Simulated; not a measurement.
# Ag2, BLYP: a self-consistent calculation at fixed positions

Program: an electronic-structure code (development build), plane waves with its own PAW datasets. The system is an isolated atom, molecule or cluster in a periodic box.

## Input

Lengths are in Å, energies in eV and positions fractional. Keys for the starting density, mixing and convergence are left out.

```yaml
crystal:
  lattice:
    - [10.127932, 0.0, 0.0]
    - [0.0, 11.488347, 0.0]
    - [0.0, 0.0, 11.785785]
  atoms:
    - { symbol: Ag, position: [0.079912, 0.526983, 0.238228] }
    - { symbol: Ag, position: [0.99371, 0.303022, 0.129077] }
kpoints:
  mp_grid: { grid: [1, 1, 1], shift: [0.0, 0.0, 0.0] }
magnetization:
  spin_polarized: false
scf:
  occupations: { method: fermi_dirac }
  lower_state_search: "off"
hamiltonian:
  pseudopotentials: { kind: paw }
  xc: blyp
basis:
  ecutwfc: 420
```

## Result

- Free energy: -15209.0349 eV per cell, -7604.5174 eV per atom (its zero depends on the PAW datasets)
- Energy extrapolated to zero smearing: -15209.0341 eV per cell
- Valence electrons: 38
- k-points at the start of the run: 1
- Spin: not polarised

Electrons near each atom are the smooth valence density's integral over a sphere (radii in Å: Ag 1.40). The spheres may overlap, only waves up to 11 Å⁻¹ are summed, and the values aren't ionic charges.

| Atom | Electrons |
|---|---|
| Ag 1 | 17.80 |
| Ag 2 | 17.80 |

Long-wave Fourier components of the smooth valence density, as its integral over the cell times exp(-iG·r), in electrons:

| h k l | d, Å | Re | Im |
|---|---|---|---|
| 0 0 1 | 11.786 | 14.1 | -31.7 |
| 0 1 0 | 11.488 | -24.2 | -14.3 |
| 1 0 0 | 10.128 | 34.2 | -8.06 |
| 0 1 1 | 8.227 | -14.7 | 10.5 |
| 0 1 -1 | 8.227 | 3.91 | -33.2 |
| 1 0 1 | 7.681 | 5.35 | -28.5 |
| 1 0 -1 | 7.681 | 21.3 | 28.1 |
| 1 1 0 | 7.597 | -19.1 | -5.97 |
| 1 -1 0 | 7.597 | -23.1 | 22.2 |
| 1 1 1 | 6.386 | -5.83 | 6.65 |
| 1 1 -1 | 6.386 | -3.16 | -27.6 |
| 1 -1 1 | 6.386 | 11.7 | 32.1 |
| 1 -1 -1 | 6.386 | -22.8 | -9.31 |
| 0 0 2 | 5.893 | -17.6 | -19.4 |

This state isn't known to be the ground state.
